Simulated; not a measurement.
# PdH3Eu, r2SCAN with spin-orbit coupling: a self-consistent calculation at fixed positions

Program: an electronic-structure code (development build), plane waves with its own PAW datasets. The cell matches entry 4343724 of the Crystallography Open Database, at 1.027 times its volume per atom.

## Input

Lengths are in Å, energies in eV and positions fractional. Keys for the starting density, mixing and convergence are left out.

```yaml
crystal:
  lattice:
    - [3.834287, 0.0, 0.0]
    - [0.0, 3.834287, 0.0]
    - [0.0, 0.0, 3.834287]
  atoms:
    - { symbol: Pd, position: [0.0, 0.0, 0.0], spin: 1, spin_axis: [0.69051, -0.68539, -0.23116] }
    - { symbol: H, position: [0.5, 0.0, 0.0] }
    - { symbol: H, position: [0.0, 0.5, 0.0] }
    - { symbol: H, position: [0.0, 0.0, 0.5] }
    - { symbol: Eu, position: [0.5, 0.5, 0.5], spin: 7, spin_axis: [0.69051, -0.68539, -0.23116] }
kpoints:
  mp_grid: { grid: [5, 5, 5], shift: [0.0, 0.0, 0.0] }
magnetization:
  noncollinear: true
  spin_orbit: true
scf:
  occupations: { method: fermi_dirac, width: 0.0653 }
hamiltonian:
  pseudopotentials: { kind: paw_fr }
  xc: r2scan
basis:
  ecutwfc: 500
```

## Result

- Free energy: -15791.2112 eV per cell, -3158.2422 eV per atom (its zero depends on the PAW datasets)
- Energy extrapolated to zero smearing: -15791.1918 eV per cell
- Valence electrons: 38
- k-points at the start of the run: 63
- Spin: spinor wavefunctions
- Total spin moment of the cell: about (4.8, -4.8, -1.6) μB

Electrons near each atom are the smooth valence density's integral over a sphere (radii in Å: Pd 1.40, H 0.66, Eu 1.40). The spheres may overlap, only waves up to 11 Å⁻¹ are summed, and the values aren't ionic charges. The spin moments are the program's own, under a smooth weight round each atom that overlaps its neighbours', so an atom can show some of a neighbour's spin and they needn't add up to the total.

| Atom | Electrons | Spin moment (x, y, z), μB |
|---|---|---|
| Pd 1 | 17.48 | 0.03, -0.03, -0.01 |
| H 2 | 0.64 | 0.03, -0.03, -0.01 |
| H 3 | 0.64 | 0.03, -0.03, -0.01 |
| H 4 | 0.64 | 0.03, -0.03, -0.01 |
| Eu 5 | 14.80 | 4.46, -4.42, -1.49 |

Long-wave Fourier components of the smooth valence density, as its integral over the cell times exp(-iG·r), in electrons:

| h k l | d, Å | Re | Im |
|---|---|---|---|
| 0 0 1 | 3.834 | 2.84 | 0.00 |
| 0 1 0 | 3.834 | 2.84 | 0.00 |
| 1 0 0 | 3.834 | 2.84 | 0.00 |
| 0 1 1 | 2.711 | 18.9 | 0.00 |
| 0 1 -1 | 2.711 | 18.9 | 0.00 |
| 1 0 1 | 2.711 | 18.9 | 0.00 |
| 1 0 -1 | 2.711 | 18.9 | 0.00 |
| 1 1 0 | 2.711 | 18.9 | 0.00 |
| 1 -1 0 | 2.711 | 18.9 | 0.00 |
| 1 1 1 | 2.214 | -0.09 | 0.00 |
| 1 1 -1 | 2.214 | -0.09 | 0.00 |
| 1 -1 1 | 2.214 | -0.08 | 0.00 |
| 1 -1 -1 | 2.214 | -0.08 | 0.00 |
| 0 0 2 | 1.917 | 13.7 | 0.00 |

This state isn't known to be the ground state.
